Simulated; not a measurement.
# H3RbLi, PBE: a self-consistent calculation at fixed positions

Program: an electronic-structure code (development build), plane waves with its own PAW datasets. The cell is a known structure type with other elements put in, at an estimated volume. It was generated, and needn't be a real material.

## Input

Lengths are in Å, energies in eV and positions fractional. Keys for the starting density, mixing and convergence are left out.

```yaml
crystal:
  lattice:
    - [4.019329, 0.0, 0.0]
    - [0.0, 4.019329, 0.0]
    - [0.0, 0.0, 4.019329]
  atoms:
    - { symbol: H, position: [0.5, 0.0, 0.0] }
    - { symbol: H, position: [0.0, 0.5, 0.0] }
    - { symbol: H, position: [0.0, 0.0, 0.5] }
    - { symbol: Rb, position: [0.0, 0.0, 0.0] }
    - { symbol: Li, position: [0.5, 0.5, 0.5] }
kpoints:
  mp_grid: { grid: [5, 5, 5], shift: [0.5, 0.5, 0.5] }
magnetization:
  spin_polarized: false
scf:
  occupations: { method: cold, width: 0.0158 }
  lower_state_search: "off"
hamiltonian:
  pseudopotentials: { kind: paw }
  xc: pbe
basis:
  ecutwfc: 420
```

## Result

- Free energy: -3513.4479 eV per cell, -702.6896 eV per atom (its zero depends on the PAW datasets)
- Energy extrapolated to zero smearing: -3513.4478 eV per cell
- Valence electrons: 15
- k-points at the start of the run: 10
- Spin: not polarised

Electrons near each atom are the smooth valence density's integral over a sphere (radii in Å: H 0.66, Rb 1.40, Li 1.40). The spheres may overlap, only waves up to 11 Å⁻¹ are summed, and the values aren't ionic charges.

| Atom | Electrons |
|---|---|
| H 1 | 0.65 |
| H 2 | 0.65 |
| H 3 | 0.65 |
| Rb 4 | 7.86 |
| Li 5 | 2.21 |

Long-wave Fourier components of the smooth valence density, as its integral over the cell times exp(-iG·r), in electrons:

| h k l | d, Å | Re | Im |
|---|---|---|---|
| 0 0 1 | 4.019 | 4.60 | 0.00 |
| 0 1 0 | 4.019 | 4.60 | 0.00 |
| 1 0 0 | 4.019 | 4.60 | 0.00 |
| 0 1 1 | 2.842 | 4.84 | 0.00 |
| 0 1 -1 | 2.842 | 4.84 | 0.00 |
| 1 0 1 | 2.842 | 4.84 | 0.00 |
| 1 0 -1 | 2.842 | 4.84 | 0.00 |
| 1 1 0 | 2.842 | 4.84 | 0.00 |
| 1 -1 0 | 2.842 | 4.84 | 0.00 |
| 1 1 1 | 2.321 | -0.67 | 0.00 |
| 1 1 -1 | 2.321 | -0.67 | 0.00 |
| 1 -1 1 | 2.321 | -0.67 | 0.00 |
| 1 -1 -1 | 2.321 | -0.67 | 0.00 |
| 0 0 2 | 2.010 | 4.86 | 0.00 |

This state isn't known to be the ground state.
